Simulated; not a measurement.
# Be18O18, PBE +U: a self-consistent calculation at fixed positions

Program: an electronic-structure code (development build), plane waves with its own PAW datasets. The cell is a crystal's, with a point defect. It was generated, and needn't be a real material.

## Input

Lengths are in Å, energies in eV and positions fractional. Keys for the starting density, mixing and convergence are left out.

```yaml
crystal:
  lattice:
    - [8.18042701, 0.0, 0.0]
    - [-4.0902135, 7.0844576, 0.0]
    - [0.0, 0.0, 4.40379654]
  atoms:
    - { symbol: Be, position: [0.111111111, 0.888888889, 0.0] }
    - { symbol: Be, position: [0.111111111, 0.222222222, 0.0] }
    - { symbol: Be, position: [0.125044646, 0.562522323, 0.00758681] }
    - { symbol: Be, position: [0.444444444, 0.888888889, 0.0] }
    - { symbol: Be, position: [0.444444444, 0.222222222, 0.0] }
    - { symbol: Be, position: [0.444444444, 0.555555556, 0.0] }
    - { symbol: Be, position: [0.777777778, 0.888888889, 0.0] }
    - { symbol: Be, position: [0.77081101, 0.208288687, 0.00758681] }
    - { symbol: Be, position: [0.77081101, 0.562522323, 0.00758681] }
    - { symbol: Be, position: [0.222222222, 0.777777778, 0.5] }
    - { symbol: Be, position: [0.222222222, 0.111111111, 0.5] }
    - { symbol: Be, position: [0.222222222, 0.444444444, 0.5] }
    - { symbol: Be, position: [0.555555556, 0.777777778, 0.5] }
    - { symbol: Be, position: [0.555555556, 0.111111111, 0.5] }
    - { symbol: Be, position: [0.555555556, 0.444444444, 0.5] }
    - { symbol: Be, position: [0.888888889, 0.777777778, 0.5] }
    - { symbol: Be, position: [0.888888889, 0.111111111, 0.5] }
    - { symbol: Be, position: [0.888888889, 0.444444444, 0.476335758] }
    - { symbol: O, position: [0.111111111, 0.888888889, 0.379] }
    - { symbol: O, position: [0.111111111, 0.222222222, 0.379] }
    - { symbol: O, position: [0.111111111, 0.555555556, 0.379] }
    - { symbol: O, position: [0.444444444, 0.888888889, 0.379] }
    - { symbol: O, position: [0.444444444, 0.222222222, 0.379] }
    - { symbol: O, position: [0.444444444, 0.555555556, 0.379] }
    - { symbol: O, position: [0.777777778, 0.888888889, 0.379] }
    - { symbol: O, position: [0.777777778, 0.222222222, 0.379] }
    - { symbol: O, position: [0.777777778, 0.555555556, 0.379] }
    - { symbol: O, position: [0.222222222, 0.777777778, 0.879] }
    - { symbol: O, position: [0.222222222, 0.111111111, 0.879] }
    - { symbol: O, position: [0.222222222, 0.444444444, 0.879] }
    - { symbol: O, position: [0.555555556, 0.777777778, 0.879] }
    - { symbol: O, position: [0.555555556, 0.111111111, 0.879] }
    - { symbol: O, position: [0.555555556, 0.444444444, 0.879] }
    - { symbol: O, position: [0.888888889, 0.777777778, 0.879] }
    - { symbol: O, position: [0.888888889, 0.111111111, 0.879] }
    - { symbol: O, position: [0.888888889, 0.444444444, 0.879], spin: 1.0 }
kpoints:
  mp_grid: { grid: [3, 3, 4], shift: [0.0, 0.0, 0.0] }
magnetization:
  spin_polarized: true
scf:
  occupations: { method: fermi_dirac }
hamiltonian:
  pseudopotentials: { kind: paw }
  xc: pbe
  hubbard:
    projectors: all-electron-ortho-atomic
    sites: [{ species: O, l: p, u_eff: 7.93 }]
basis:
  ecutwfc: 420
total_charge: 1
```

## Result

- Free energy: -11913.7496 eV per cell, -330.9375 eV per atom (its zero depends on the PAW datasets)
- Energy extrapolated to zero smearing: -11913.7495 eV per cell
- Valence electrons: 143
- k-points at the start of the run: 19 (the crystal's symmetry wasn't imposed)
- Spin: collinear
- Total spin moment of the cell: about 1.0 μB

Electrons near each atom are the smooth valence density's integral over a sphere (radii in Å: Be 1.31, O 0.95). The spheres may overlap, only waves up to 11 Å⁻¹ are summed, and the values aren't ionic charges. The spin moments are the program's own, from other spheres that don't overlap.

| Atom | Electrons | Spin moment, μB |
|---|---|---|
| Be 1 | 4.15 | 0.00 |
| Be 2 | 4.15 | 0.00 |
| Be 3 | 4.15 | 0.00 |
| Be 4 | 4.15 | 0.00 |
| Be 5 | 4.15 | 0.00 |
| Be 6 | 4.16 | 0.00 |
| Be 7 | 4.15 | 0.00 |
| Be 8 | 4.10 | 0.01 |
| Be 9 | 4.15 | 0.00 |
| Be 10 | 4.15 | 0.00 |
| Be 11 | 4.15 | 0.00 |
| Be 12 | 4.15 | 0.00 |
| Be 13 | 4.16 | 0.00 |
| Be 14 | 4.15 | 0.00 |
| Be 15 | 4.15 | 0.00 |
| Be 16 | 4.15 | 0.00 |
| Be 17 | 4.15 | 0.00 |
| Be 18 | 4.16 | 0.00 |
| O 19 | 5.99 | 0.00 |
| O 20 | 5.99 | 0.00 |
| O 21 | 6.00 | 0.01 |
| O 22 | 5.99 | 0.00 |
| O 23 | 5.99 | 0.00 |
| O 24 | 5.99 | 0.00 |
| O 25 | 5.99 | 0.00 |
| O 26 | 6.00 | 0.01 |
| O 27 | 6.00 | 0.01 |
| O 28 | 5.99 | 0.01 |
| O 29 | 5.99 | 0.00 |
| O 30 | 6.00 | 0.00 |
| O 31 | 5.99 | 0.00 |
| O 32 | 5.99 | 0.01 |
| O 33 | 6.00 | 0.00 |
| O 34 | 5.99 | 0.01 |
| O 35 | 5.99 | 0.01 |
| O 36 | 5.60 | 0.68 |

Long-wave Fourier components of the smooth valence density, as its integral over the cell times exp(-iG·r), in electrons:

| h k l | d, Å | Re | Im |
|---|---|---|---|
| 1 0 0 | 7.085 | -0.45 | -0.31 |
| 1 -1 0 | 7.085 | 0.49 | 0.24 |
| 0 1 0 | 7.085 | 0.43 | 0.23 |
| 0 0 1 | 4.404 | -0.30 | -0.56 |
| 2 -1 0 | 4.090 | 0.27 | 0.46 |
| 1 1 0 | 4.090 | 0.22 | 0.39 |
| 1 -2 0 | 4.090 | -0.45 | 0.01 |
| 1 0 1 | 3.740 | -0.05 | -0.49 |
| 1 0 -1 | 3.740 | -0.58 | 0.12 |
| 1 -1 1 | 3.740 | 0.19 | 0.56 |
| 1 -1 -1 | 3.740 | 0.45 | -0.21 |
| 0 1 1 | 3.740 | 0.15 | 0.47 |
| 0 1 -1 | 3.740 | 0.43 | -0.21 |
| 2 0 0 | 3.542 | -0.14 | -0.53 |

This state isn't known to be the ground state.
